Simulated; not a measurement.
# Se2, PBE: a self-consistent calculation at fixed positions

Program: an electronic-structure code (development build), plane waves with its own PAW datasets. The cell is a known structure type with other elements put in, then strained and with its atoms displaced. It was generated, and needn't be a real material.

## Input

Lengths are in Å, energies in eV and positions fractional. Keys for the starting density, mixing and convergence are left out.

```yaml
crystal:
  lattice:
    - [3.451171, 0.059196, -0.030515]
    - [-1.674321, 3.047257, -0.018179]
    - [-0.047825, -0.06051, 5.385514]
  atoms:
    - { symbol: Se, position: [0.30425, 0.648698, 0.227001] }
    - { symbol: Se, position: [0.653583, 0.33776, 0.772412] }
kpoints:
  mp_grid: { grid: [6, 6, 4], shift: [0.0, 0.5, 0.0] }
magnetization:
  spin_polarized: false
scf:
  occupations: { method: fermi_dirac }
  lower_state_search: "off"
hamiltonian:
  pseudopotentials: { kind: paw }
  xc: pbe
basis:
  ecutwfc: 420
```

## Result

- Free energy: -10936.2069 eV per cell, -5468.1034 eV per atom (its zero depends on the PAW datasets)
- Energy extrapolated to zero smearing: -10936.1685 eV per cell
- Valence electrons: 32
- k-points at the start of the run: 72
- Spin: not polarised

Electrons near each atom are the smooth valence density's integral over a sphere (radii in Å: Se 1.40). The spheres may overlap, only waves up to 11 Å⁻¹ are summed, and the values aren't ionic charges.

| Atom | Electrons |
|---|---|
| Se 1 | 14.46 |
| Se 2 | 14.46 |

Long-wave Fourier components of the smooth valence density, as its integral over the cell times exp(-iG·r), in electrons:

| h k l | d, Å | Re | Im |
|---|---|---|---|
| 0 0 1 | 5.384 | 3.96 | 0.01 |
| 0 1 0 | 3.075 | -12.2 | -0.52 |
| 1 0 0 | 3.052 | -9.80 | -1.31 |
| 1 -1 0 | 2.966 | -10.2 | -0.92 |
| 0 1 -1 | 2.695 | -17.9 | -0.73 |
| 0 0 2 | 2.692 | -19.2 | -0.07 |
| 1 0 -1 | 2.685 | 16.1 | 2.11 |
| 0 1 1 | 2.646 | 14.5 | 0.65 |
| 1 0 1 | 2.626 | -18.4 | -2.48 |
| 1 -1 -1 | 2.603 | -18.1 | -1.60 |
| 1 -1 1 | 2.593 | 15.4 | 1.42 |
| 0 1 -2 | 2.048 | 4.80 | 0.19 |
| 1 0 -2 | 2.046 | 10.9 | 1.40 |
| 0 1 2 | 2.004 | 12.0 | 0.56 |

This state isn't known to be the ground state.
